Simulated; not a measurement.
# O2, PBE: a self-consistent calculation at fixed positions

Program: an electronic-structure code (development build), plane waves with its own PAW datasets. The system is an isolated atom, molecule or cluster in a periodic box.

## Input

Lengths are in Å, energies in eV and positions fractional. Keys for the starting density, mixing and convergence are left out.

```yaml
crystal:
  lattice:
    - [13.490255, 0.0, 0.0]
    - [0.0, 9.991911, 0.0]
    - [0.0, 0.0, 12.192891]
  atoms:
    - { symbol: O, position: [0.084996, 0.927206, 0.614518] }
    - { symbol: O, position: [0.211296, 0.900115, 0.64281] }
kpoints:
  mp_grid: { grid: [1, 1, 1], shift: [0.0, 0.0, 0.0] }
magnetization:
  spin_polarized: false
scf:
  occupations: { method: fermi_dirac }
  lower_state_search: "off"
hamiltonian:
  pseudopotentials: { kind: paw }
  xc: pbe
basis:
  ecutwfc: 420
```

## Result

- Free energy: -1125.4804 eV per cell, -562.7402 eV per atom (its zero depends on the PAW datasets)
- Energy extrapolated to zero smearing: -1125.3418 eV per cell
- Valence electrons: 12
- k-points at the start of the run: 1
- Spin: not polarised

Electrons near each atom are the smooth valence density's integral over a sphere (radii in Å: O 0.95). The spheres may overlap, only waves up to 11 Å⁻¹ are summed, and the values aren't ionic charges.

| Atom | Electrons |
|---|---|
| O 1 | 5.07 |
| O 2 | 5.07 |

Long-wave Fourier components of the smooth valence density, as its integral over the cell times exp(-iG·r), in electrons:

| h k l | d, Å | Re | Im |
|---|---|---|---|
| 1 0 0 | 13.490 | 6.49 | -8.72 |
| 0 0 1 | 12.193 | -8.06 | 8.43 |
| 0 1 0 | 9.992 | 9.88 | 5.95 |
| 1 0 1 | 9.046 | 1.71 | 10.0 |
| 1 0 -1 | 9.046 | -10.9 | 1.34 |
| 1 1 0 | 8.029 | 10.0 | -4.09 |
| 1 -1 0 | 8.029 | 0.98 | -10.0 |
| 0 1 1 | 7.728 | -10.9 | 2.97 |
| 0 1 -1 | 7.728 | -2.43 | -10.9 |
| 2 0 0 | 6.745 | -2.25 | -7.52 |
| 1 1 1 | 6.706 | -3.74 | 9.52 |
| 1 1 -1 | 6.706 | -9.87 | -4.41 |
| 1 -1 1 | 6.706 | 6.11 | 7.09 |
| 1 -1 -1 | 6.706 | -8.07 | 6.33 |

This state isn't known to be the ground state.
